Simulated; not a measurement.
# Sb2YbMg2, HSE06: a self-consistent calculation at fixed positions

Program: an electronic-structure code (development build), plane waves with its own PAW datasets. The cell is strained, with displaced atoms. It was generated, and needn't be a real material.

## Input

Lengths are in Å, energies in eV and positions fractional. Keys for the starting density, mixing and convergence are left out.

```yaml
crystal:
  lattice:
    - [4.826033, 0.003521, 0.053413]
    - [-2.409968, 4.157207, 0.001645]
    - [0.08661, 0.053085, 7.552377]
  atoms:
    - { symbol: Sb, position: [0.678132, 0.359695, 0.239134], spin: 0.0 }
    - { symbol: Sb, position: [0.288707, 0.656224, 0.722723], spin: 0.0 }
    - { symbol: Yb, position: [0.104146, 0.024549, 0.998252], spin: 1.0 }
    - { symbol: Mg, position: [0.75956, 0.454192, 0.603103], spin: 0.0 }
    - { symbol: Mg, position: [0.336446, 0.655521, 0.402194], spin: 0.0 }
kpoints:
  mp_grid: { grid: [3, 3, 1], shift: [0, 0, 0] }
magnetization:
  spin_polarized: true
scf:
  occupations: { method: fermi_dirac }
hamiltonian:
  pseudopotentials: { kind: paw }
  xc: hse06
basis:
  ecutwfc: 420
```

## Result

The hybrid ran on the mesh above. Its free energy and density were then corrected to a 4×4×3 mesh, by adding the change that a PBE run showed between the two meshes.

- Free energy: -30622.0064 eV per cell, -6124.4013 eV per atom (its zero depends on the PAW datasets)
- Valence electrons: 74
- k-points at the start of the run: 5
- Spin: collinear, with every site's spin moment under 0.01 μB

Electrons near each atom are the smooth valence density's integral over a sphere (radii in Å: Sb 1.40, Yb 1.40, Mg 1.40). The spheres may overlap, only waves up to 11 Å⁻¹ are summed, and the values aren't ionic charges.

| Atom | Electrons |
|---|---|
| Sb 1 | 13.24 |
| Sb 2 | 13.41 |
| Yb 3 | 22.04 |
| Mg 4 | 9.04 |
| Mg 5 | 9.03 |

Long-wave Fourier components of the smooth valence density, as its integral over the cell times exp(-iG·r), in electrons:

| h k l | d, Å | Re | Im |
|---|---|---|---|
| 0 0 1 | 7.550 | 5.91 | 0.29 |
| 1 0 0 | 4.176 | 4.01 | -11.5 |
| 1 -1 0 | 4.171 | -1.53 | -11.4 |
| 0 1 0 | 4.159 | -6.57 | 2.08 |
| 0 0 2 | 3.775 | 2.75 | -4.78 |
| 1 0 1 | 3.696 | 28.7 | -4.69 |
| 1 -1 1 | 3.671 | 13.0 | -12.9 |
| 0 1 1 | 3.664 | 16.4 | -9.15 |
| 1 -1 -1 | 3.632 | 30.2 | -8.48 |
| 0 1 -1 | 3.622 | 39.2 | -7.36 |
| 1 0 -1 | 3.614 | 6.40 | -14.2 |
| 1 0 2 | 2.838 | 27.8 | -12.0 |
| 1 -1 2 | 2.817 | 10.4 | -3.38 |
| 0 1 2 | 2.815 | 16.6 | 4.17 |

This state isn't known to be the ground state.
